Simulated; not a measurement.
# Tl2FeSnSe4, r2SCAN: a self-consistent calculation at fixed positions

Program: an electronic-structure code (development build), plane waves with its own PAW datasets. The cell is a known structure type with other elements put in, at an estimated volume. It was generated, and needn't be a real material.

## Input

Lengths are in Å, energies in eV and positions fractional. Keys for the starting density, mixing and convergence are left out.

```yaml
crystal:
  lattice:
    - [-3.985495, 3.985495, 3.352319]
    - [3.985495, -3.985495, 3.352319]
    - [3.985495, 3.985495, -3.352319]
  atoms:
    - { symbol: Tl, position: [0.5, 0.0, 0.5] }
    - { symbol: Tl, position: [0.0, 0.5, 0.5] }
    - { symbol: Fe, position: [0.5, 0.5, 0.0] }
    - { symbol: Sn, position: [0.0, 0.0, 0.0] }
    - { symbol: Se, position: [0.4262, 0.4262, 0.3588] }
    - { symbol: Se, position: [0.5738, 0.9326, 0.0] }
    - { symbol: Se, position: [0.0674, 0.0674, 0.6412] }
    - { symbol: Se, position: [0.9326, 0.5738, 0.0] }
kpoints:
  mp_grid: { grid: [4, 4, 3], shift: [0.5, 0.5, 0.5] }
magnetization:
  spin_polarized: false
scf:
  occupations: { method: cold, width: 0.039 }
  lower_state_search: "off"
hamiltonian:
  pseudopotentials: { kind: paw }
  xc: r2scan
basis:
  ecutwfc: 500
```

## Result

- Free energy: -55354.4684 eV per cell, -6919.3085 eV per atom (its zero depends on the PAW datasets)
- Energy extrapolated to zero smearing: -55354.4696 eV per cell
- Valence electrons: 120
- k-points at the start of the run: 16
- Spin: not polarised

Electrons near each atom are the smooth valence density's integral over a sphere (radii in Å: Tl 1.40, Fe 1.40, Sn 1.40, Se 1.40). The spheres may overlap, only waves up to 11 Å⁻¹ are summed, and the values aren't ionic charges.

| Atom | Electrons |
|---|---|
| Tl 1 | 11.16 |
| Tl 2 | 11.16 |
| Fe 3 | 15.10 |
| Sn 4 | 12.20 |
| Se 5 | 14.96 |
| Se 6 | 14.96 |
| Se 7 | 14.96 |
| Se 8 | 14.96 |

Long-wave Fourier components of the smooth valence density, as its integral over the cell times exp(-iG·r), in electrons:

| h k l | d, Å | Re | Im |
|---|---|---|---|
| 0 0 1 | 5.636 | 15.2 | -0.01 |
| 1 -1 0 | 5.636 | 15.1 | 0.00 |
| 0 1 0 | 5.131 | -2.40 | -0.01 |
| 0 1 -1 | 5.131 | -2.41 | -0.02 |
| 1 0 0 | 5.131 | -2.40 | -0.01 |
| 1 0 -1 | 5.131 | -2.41 | -0.02 |
| 1 -1 1 | 3.986 | 8.49 | -0.01 |
| 1 -1 -1 | 3.986 | 8.49 | 0.01 |
| 1 1 -1 | 3.352 | -10.4 | 0.05 |
| 0 1 1 | 3.147 | -3.53 | 31.5 |
| 0 1 -2 | 3.147 | -3.54 | 31.5 |
| 1 0 1 | 3.147 | -3.53 | 31.5 |
| 1 0 -2 | 3.147 | -3.54 | 31.5 |
| 1 -2 0 | 3.147 | -3.48 | 31.5 |

This state isn't known to be the ground state.
